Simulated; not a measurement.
# Ga2F6, LDA with spin-orbit coupling: a self-consistent calculation at fixed positions

Program: an electronic-structure code (development build), plane waves with its own PAW datasets. The cell is a known structure type with other elements put in, at an estimated volume. It was generated, and needn't be a real material.

## Input

Lengths are in Å, energies in eV and positions fractional. Keys for the starting density, mixing and convergence are left out.

```yaml
crystal:
  lattice:
    - [0.0, -2.87578, 4.238128]
    - [2.330377, -1.685052, -4.238128]
    - [3.297856, 1.685052, 4.238128]
  atoms:
    - { symbol: Ga, position: [0.0, 0.0, 0.0] }
    - { symbol: Ga, position: [0.5, 0.5, 0.5] }
    - { symbol: F, position: [0.417, 0.917, 0.75] }
    - { symbol: F, position: [0.083, 0.25, 0.75] }
    - { symbol: F, position: [0.75, 0.583, 0.75] }
    - { symbol: F, position: [0.583, 0.083, 0.25] }
    - { symbol: F, position: [0.917, 0.75, 0.25] }
    - { symbol: F, position: [0.25, 0.417, 0.25] }
kpoints:
  mp_grid: { grid: [4, 4, 4], shift: [0.0, 0.0, 0.5] }
magnetization:
  noncollinear: true
  spin_orbit: true
scf:
  occupations: { method: fermi_dirac }
hamiltonian:
  pseudopotentials: { kind: paw_fr }
  xc: lda
basis:
  ecutwfc: 420
```

## Result

- Free energy: -12178.0356 eV per cell, -1522.2545 eV per atom (its zero depends on the PAW datasets)
- Energy extrapolated to zero smearing: -12178.0356 eV per cell
- Valence electrons: 68
- k-points at the start of the run: 64 (the crystal's symmetry wasn't imposed)
- Spin: spinor wavefunctions, with every site's spin moment under 0.01 μB

Electrons near each atom are the smooth valence density's integral over a sphere (radii in Å: Ga 1.40, F 0.96). The spheres may overlap, only waves up to 11 Å⁻¹ are summed, and the values aren't ionic charges.

| Atom | Electrons |
|---|---|
| Ga 1 | 11.82 |
| Ga 2 | 11.82 |
| F 3 | 6.61 |
| F 4 | 6.61 |
| F 5 | 6.61 |
| F 6 | 6.61 |
| F 7 | 6.61 |
| F 8 | 6.61 |

Long-wave Fourier components of the smooth valence density, as its integral over the cell times exp(-iG·r), in electrons:

| h k l | d, Å | Re | Im |
|---|---|---|---|
| 1 0 1 | 3.774 | 19.4 | 0.00 |
| 1 -1 0 | 3.774 | 19.4 | 0.00 |
| 0 1 -1 | 3.774 | 19.4 | 0.00 |
| 1 0 -1 | 2.791 | 17.1 | 0.00 |
| 0 1 1 | 2.791 | 17.1 | 0.00 |
| 1 -1 2 | 2.791 | 17.1 | 0.00 |
| 1 1 0 | 2.561 | 1.65 | 0.00 |
| 2 -1 1 | 2.561 | 1.65 | 0.00 |
| 1 -2 1 | 2.561 | 1.65 | 0.00 |
| 0 0 2 | 2.394 | -12.3 | 0.00 |
| 2 -1 0 | 2.258 | 23.1 | 0.00 |
| 1 1 -1 | 2.258 | -23.1 | 0.00 |
| 1 1 1 | 2.258 | 23.1 | 0.00 |
| 2 -1 2 | 2.258 | -23.1 | 0.00 |

This state isn't known to be the ground state.
